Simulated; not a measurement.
# Pb4Ir4Co6, r2SCAN: a self-consistent calculation at fixed positions

Program: an electronic-structure code (development build), plane waves with its own PAW datasets. The cell is a known structure type with other elements put in, at an estimated volume. It was generated, and needn't be a real material.

## Input

Lengths are in Å, energies in eV and positions fractional. Keys for the starting density, mixing and convergence are left out.

```yaml
crystal:
  lattice:
    - [7.799244, 0.0, 0.0]
    - [0.0, 5.385823, 0.0]
    - [0.0, 0.0, 5.729755]
  atoms:
    - { symbol: Pb, position: [0.25, 0.75, 0.8069] }
    - { symbol: Pb, position: [0.75, 0.25, 0.1931] }
    - { symbol: Pb, position: [0.25, 0.25, 0.2571] }
    - { symbol: Pb, position: [0.75, 0.75, 0.7429] }
    - { symbol: Ir, position: [0.9558, 0.25, 0.6656] }
    - { symbol: Ir, position: [0.5442, 0.25, 0.6656] }
    - { symbol: Ir, position: [0.4558, 0.75, 0.3344] }
    - { symbol: Ir, position: [0.0442, 0.75, 0.3344] }
    - { symbol: Co, position: [0.25, 0.25, 0.7826] }
    - { symbol: Co, position: [0.75, 0.75, 0.2174] }
    - { symbol: Co, position: [0.0, 0.0, 0.0] }
    - { symbol: Co, position: [0.5, 0.5, 0.0] }
    - { symbol: Co, position: [0.5, 0.0, 0.0] }
    - { symbol: Co, position: [0.0, 0.5, 0.0] }
kpoints:
  mp_grid: { grid: [3, 4, 3], shift: [0.0, 0.5, 0.5] }
magnetization:
  spin_polarized: false
scf:
  occupations: { method: fermi_dirac }
  lower_state_search: "off"
hamiltonian:
  pseudopotentials: { kind: paw }
  xc: r2scan
basis:
  ecutwfc: 500
```

## Result

- Free energy: -126255.5295 eV per cell, -9018.2521 eV per atom (its zero depends on the PAW datasets)
- Energy extrapolated to zero smearing: -126255.0946 eV per cell
- Valence electrons: 226
- k-points at the start of the run: 8
- Spin: not polarised

Electrons near each atom are the smooth valence density's integral over a sphere (radii in Å: Pb 1.40, Ir 1.40, Co 1.39). The spheres may overlap, only waves up to 11 Å⁻¹ are summed, and the values aren't ionic charges.

| Atom | Electrons |
|---|---|
| Pb 1 | 12.21 |
| Pb 2 | 12.21 |
| Pb 3 | 12.06 |
| Pb 4 | 12.06 |
| Ir 5 | 15.91 |
| Ir 6 | 15.91 |
| Ir 7 | 15.91 |
| Ir 8 | 15.91 |
| Co 9 | 16.92 |
| Co 10 | 16.92 |
| Co 11 | 17.06 |
| Co 12 | 17.06 |
| Co 13 | 17.06 |
| Co 14 | 17.06 |

Long-wave Fourier components of the smooth valence density, as its integral over the cell times exp(-iG·r), in electrons:

| h k l | d, Å | Re | Im |
|---|---|---|---|
| 0 0 1 | 5.730 | 46.0 | 0.00 |
| 1 0 1 | 4.618 | 15.0 | 0.00 |
| 1 0 -1 | 4.618 | -15.0 | 0.00 |
| 1 1 0 | 4.432 | -14.9 | 0.00 |
| 1 -1 0 | 4.432 | 14.9 | 0.00 |
| 0 1 1 | 3.924 | 33.8 | 0.00 |
| 0 1 -1 | 3.924 | -33.8 | 0.00 |
| 2 0 0 | 3.900 | 32.4 | 0.00 |
| 1 1 1 | 3.506 | -4.92 | 0.00 |
| 1 1 -1 | 3.506 | -4.92 | 0.00 |
| 1 -1 1 | 3.506 | 4.92 | 0.00 |
| 1 -1 -1 | 3.506 | 4.92 | 0.00 |
| 2 0 1 | 3.224 | 23.8 | 0.00 |
| 2 0 -1 | 3.224 | 23.8 | 0.00 |

This state isn't known to be the ground state.
